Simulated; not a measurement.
# ScB12, PBE: a self-consistent calculation at fixed positions

Program: an electronic-structure code (development build), plane waves with its own PAW datasets. The cell is strained, with displaced atoms. It was generated, and needn't be a real material.

## Input

Lengths are in Å, energies in eV and positions fractional. Keys for the starting density, mixing and convergence are left out.

```yaml
crystal:
  lattice:
    - [0.009237, 3.765619, 3.739101]
    - [3.720287, -0.032589, 3.780927]
    - [3.73524, 3.822398, -0.047542]
  atoms:
    - { symbol: Sc, position: [0.999101, 0.005102, 0.998674] }
    - { symbol: B, position: [0.814752, 0.497245, 0.500718] }
    - { symbol: B, position: [0.826604, 0.495512, 0.155851] }
    - { symbol: B, position: [0.480481, 0.851997, 0.168792] }
    - { symbol: B, position: [0.467749, 0.855474, 0.489512] }
    - { symbol: B, position: [0.155387, 0.498212, 0.495105] }
    - { symbol: B, position: [0.486755, 0.1646, 0.506864] }
    - { symbol: B, position: [0.49496, 0.155214, 0.844635] }
    - { symbol: B, position: [0.166831, 0.498877, 0.845648] }
    - { symbol: B, position: [0.154378, 0.841434, 0.507553] }
    - { symbol: B, position: [0.461764, 0.505079, 0.862109] }
    - { symbol: B, position: [0.506756, 0.498009, 0.164546] }
    - { symbol: B, position: [0.836288, 0.1579, 0.504503] }
kpoints:
  mp_grid: { grid: [4, 4, 4], shift: [0.5, 0.5, 0.5] }
magnetization:
  spin_polarized: false
scf:
  occupations: { method: fermi_dirac }
  lower_state_search: "off"
hamiltonian:
  pseudopotentials: { kind: paw }
  xc: pbe
basis:
  ecutwfc: 420
```

## Result

- Free energy: -4008.4303 eV per cell, -308.3408 eV per atom (its zero depends on the PAW datasets)
- Energy extrapolated to zero smearing: -4008.4086 eV per cell
- Valence electrons: 47
- k-points at the start of the run: 32
- Spin: not polarised

Electrons near each atom are the smooth valence density's integral over a sphere (radii in Å: Sc 1.40, B 1.15). The spheres may overlap, only waves up to 11 Å⁻¹ are summed, and the values aren't ionic charges.

| Atom | Electrons |
|---|---|
| Sc 1 | 9.48 |
| B 2 | 3.24 |
| B 3 | 3.38 |
| B 4 | 3.42 |
| B 5 | 3.44 |
| B 6 | 3.22 |
| B 7 | 3.34 |
| B 8 | 3.36 |
| B 9 | 3.44 |
| B 10 | 3.49 |
| B 11 | 3.35 |
| B 12 | 3.44 |
| B 13 | 3.39 |

Long-wave Fourier components of the smooth valence density, as its integral over the cell times exp(-iG·r), in electrons:

| h k l | d, Å | Re | Im |
|---|---|---|---|
| 0 0 1 | 4.401 | 2.54 | -0.18 |
| 0 1 0 | 4.377 | 2.62 | -0.54 |
| 1 1 1 | 4.329 | 1.62 | 0.12 |
| 1 0 0 | 4.314 | 1.99 | -0.98 |
| 1 0 1 | 3.809 | 7.11 | 0.46 |
| 1 1 0 | 3.783 | 7.31 | -0.31 |
| 0 1 1 | 3.723 | 6.30 | 0.03 |
| 0 1 -1 | 2.716 | 1.71 | -0.35 |
| 1 1 2 | 2.671 | 2.16 | -0.40 |
| 1 0 -1 | 2.655 | 1.85 | -0.36 |
| 1 -1 0 | 2.654 | 1.91 | -0.10 |
| 2 1 1 | 2.653 | 2.91 | -0.47 |
| 1 2 1 | 2.652 | 1.91 | -0.31 |
| 1 0 2 | 2.310 | 7.51 | -0.17 |

This state isn't known to be the ground state.
